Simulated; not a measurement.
# NiY, a composed functional: a self-consistent calculation at fixed positions

Program: an electronic-structure code (development build), plane waves with its own PAW datasets. The cell is a known structure type with other elements put in, then strained and with its atoms displaced. It was generated, and needn't be a real material.

## Input

Lengths are in Å, energies in eV and positions fractional. Keys for the starting density, mixing and convergence are left out.

```yaml
crystal:
  lattice:
    - [3.385602, 0.032655, 0.029728]
    - [0.032655, 3.388976, -0.030709]
    - [0.030081, -0.031073, 3.452719]
  atoms:
    - { symbol: Ni, position: [0.022168, 0.986982, 0.073638] }
    - { symbol: "Y", position: [0.485369, 0.518071, 0.467419] }
kpoints:
  mp_grid: { grid: [5, 5, 5], shift: [0.0, 0.5, 0.0] }
magnetization:
  spin_polarized: false
scf:
  occupations: { method: cold, width: 0.0911 }
  lower_state_search: "off"
hamiltonian:
  pseudopotentials: { kind: paw }
  xc: { exchange: rpw86, correlation: pbe }
basis:
  ecutwfc: 420
```

## Result

- Free energy: -9754.7269 eV per cell, -4877.3634 eV per atom (its zero depends on the PAW datasets)
- Energy extrapolated to zero smearing: -9754.7269 eV per cell
- Valence electrons: 29
- k-points at the start of the run: 63
- Spin: not polarised

Electrons near each atom are the smooth valence density's integral over a sphere (radii in Å: Ni 1.38, Y 1.40). The spheres may overlap, only waves up to 11 Å⁻¹ are summed, and the values aren't ionic charges.

| Atom | Electrons |
|---|---|
| Ni 1 | 17.57 |
| Y 2 | 9.02 |

Long-wave Fourier components of the smooth valence density, as its integral over the cell times exp(-iG·r), in electrons:

| h k l | d, Å | Re | Im |
|---|---|---|---|
| 0 0 1 | 3.452 | 7.03 | -7.77 |
| 0 1 0 | 3.388 | 8.43 | 1.87 |
| 1 0 0 | 3.385 | 8.35 | -2.57 |
| 0 1 -1 | 2.440 | 14.1 | 5.05 |
| 1 0 1 | 2.438 | 13.8 | -5.71 |
| 1 1 0 | 2.418 | 16.0 | -0.78 |
| 0 1 1 | 2.396 | 15.0 | -4.11 |
| 1 0 -1 | 2.396 | 15.2 | 3.38 |
| 1 -1 0 | 2.372 | 15.3 | -1.84 |
| 1 1 -1 | 1.981 | 6.72 | 4.71 |
| 1 1 1 | 1.980 | 6.16 | -5.64 |
| 1 -1 1 | 1.978 | 5.37 | -7.64 |
| 1 -1 -1 | 1.932 | 7.13 | 2.42 |
| 0 0 2 | 1.726 | 7.30 | -6.55 |

This state isn't known to be the ground state.
